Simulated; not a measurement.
# Ba2S6, r2SCAN: a self-consistent calculation at fixed positions

Program: an electronic-structure code (development build), plane waves with its own PAW datasets. The cell is a known structure type with other elements put in, then strained and with its atoms displaced. It was generated, and needn't be a real material.

## Input

Lengths are in Å, energies in eV and positions fractional. Keys for the starting density, mixing and convergence are left out.

```yaml
crystal:
  lattice:
    - [7.097621, -0.200376, 0.002344]
    - [-0.200376, 6.784683, 0.096164]
    - [0.001368, 0.056106, 4.324236]
  atoms:
    - { symbol: Ba, position: [0.004599, 0.009169, 0.987671] }
    - { symbol: Ba, position: [0.498844, 0.49989, 0.013046] }
    - { symbol: S, position: [0.199082, 0.700814, 0.49019] }
    - { symbol: S, position: [0.697519, 0.805766, 0.528913] }
    - { symbol: S, position: [0.814942, 0.309537, 0.513512] }
    - { symbol: S, position: [0.310431, 0.194708, 0.514807] }
    - { symbol: S, position: [0.004562, 0.497493, 0.191216] }
    - { symbol: S, position: [0.493415, 0.008217, 0.838921] }
kpoints:
  mp_grid: { grid: [3, 3, 4], shift: [0.0, 0.5, 0.5] }
magnetization:
  spin_polarized: false
scf:
  occupations: { method: gaussian, width: 0.0147 }
  lower_state_search: "off"
hamiltonian:
  pseudopotentials: { kind: paw }
  xc: r2scan
basis:
  ecutwfc: 500
```

## Result

- Free energy: -17372.5124 eV per cell, -2171.5641 eV per atom (its zero depends on the PAW datasets)
- Energy extrapolated to zero smearing: -17372.5124 eV per cell
- Valence electrons: 56
- k-points at the start of the run: 18
- Spin: not polarised

Electrons near each atom are the smooth valence density's integral over a sphere (radii in Å: Ba 1.40, S 1.32). The spheres may overlap, only waves up to 11 Å⁻¹ are summed, and the values aren't ionic charges.

| Atom | Electrons |
|---|---|
| Ba 1 | 7.33 |
| Ba 2 | 7.33 |
| S 3 | 5.19 |
| S 4 | 5.13 |
| S 5 | 5.23 |
| S 6 | 5.21 |
| S 7 | 5.17 |
| S 8 | 5.07 |

Long-wave Fourier components of the smooth valence density, as its integral over the cell times exp(-iG·r), in electrons:

| h k l | d, Å | Re | Im |
|---|---|---|---|
| 1 0 0 | 7.089 | 0.10 | -0.71 |
| 0 1 0 | 6.774 | 0.04 | -0.66 |
| 1 -1 0 | 5.045 | 1.96 | -0.03 |
| 1 1 0 | 4.762 | 1.79 | -0.66 |
| 0 0 1 | 4.323 | -1.56 | 0.86 |
| 1 0 1 | 3.694 | -1.38 | -5.55 |
| 0 1 1 | 3.690 | 0.82 | 6.44 |
| 1 0 -1 | 3.688 | 0.13 | 5.16 |
| 0 1 -1 | 3.600 | 0.20 | -7.01 |
| 2 0 0 | 3.544 | 5.27 | 0.57 |
| 0 2 0 | 3.387 | 4.59 | -0.36 |
| 1 -1 -1 | 3.314 | 6.51 | -0.90 |
| 1 -1 1 | 3.252 | 6.65 | 1.02 |
| 1 1 1 | 3.234 | 6.58 | -0.78 |

This state isn't known to be the ground state.
